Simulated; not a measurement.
# K4ScRe2, PBEsol: a self-consistent calculation at fixed positions

Program: an electronic-structure code (development build), plane waves with its own PAW datasets. The cell is a known structure type with other elements put in, then strained and with its atoms displaced. It was generated, and needn't be a real material.

## Input

Lengths are in Å, energies in eV and positions fractional. Keys for the starting density, mixing and convergence are left out.

```yaml
crystal:
  lattice:
    - [5.637602, -0.016854, 0.017096]
    - [-2.833397, 4.842976, -0.028341]
    - [-2.796413, 1.583509, 9.113224]
  atoms:
    - { symbol: K, position: [0.22677, 0.825267, 0.612274] }
    - { symbol: K, position: [0.801712, 0.241108, 0.376679] }
    - { symbol: K, position: [0.378311, 0.614448, 0.175698] }
    - { symbol: K, position: [0.656316, 0.383989, 0.81107] }
    - { symbol: Sc, position: [0.996855, 0.987172, 0.012855] }
    - { symbol: Re, position: [0.086749, 0.898829, 0.28683] }
    - { symbol: Re, position: [0.892474, 0.046492, 0.72654] }
kpoints:
  mp_grid: { grid: [4, 4, 2], shift: [0.0, 0.5, 0.5] }
magnetization:
  spin_polarized: false
scf:
  occupations: { method: fermi_dirac }
  lower_state_search: "off"
hamiltonian:
  pseudopotentials: { kind: paw }
  xc: pbesol
basis:
  ecutwfc: 420
```

## Result

- Free energy: -29636.4555 eV per cell, -4233.7794 eV per atom (its zero depends on the PAW datasets)
- Energy extrapolated to zero smearing: -29636.1694 eV per cell
- Valence electrons: 77
- k-points at the start of the run: 16
- Spin: not polarised

Electrons near each atom are the smooth valence density's integral over a sphere (radii in Å: K 1.40, Sc 1.40, Re 1.40). The spheres may overlap, only waves up to 11 Å⁻¹ are summed, and the values aren't ionic charges.

| Atom | Electrons |
|---|---|
| K 1 | 7.92 |
| K 2 | 7.90 |
| K 3 | 7.89 |
| K 4 | 7.90 |
| Sc 5 | 9.68 |
| Re 6 | 13.47 |
| Re 7 | 13.40 |

Long-wave Fourier components of the smooth valence density, as its integral over the cell times exp(-iG·r), in electrons:

| h k l | d, Å | Re | Im |
|---|---|---|---|
| 0 0 1 | 9.128 | -0.50 | -0.75 |
| 1 -1 -1 | 4.799 | 18.8 | 1.29 |
| 1 0 0 | 4.784 | 22.3 | 2.11 |
| 0 1 0 | 4.767 | 22.5 | 3.54 |
| 1 -1 0 | 4.613 | 7.30 | -3.04 |
| 1 0 -1 | 4.576 | 12.4 | 2.37 |
| 0 0 2 | 4.564 | -21.0 | -0.16 |
| 0 1 1 | 4.547 | 7.34 | 2.92 |
| 0 1 -1 | 3.964 | -10.6 | -2.40 |
| 1 0 1 | 3.964 | -13.3 | -0.39 |
| 1 -1 -2 | 3.958 | -12.4 | 3.15 |
| 1 -1 1 | 3.662 | 10.3 | 2.69 |
| 1 0 -2 | 3.632 | 11.0 | -5.53 |
| 0 1 2 | 3.610 | 10.5 | -2.83 |

This state isn't known to be the ground state.
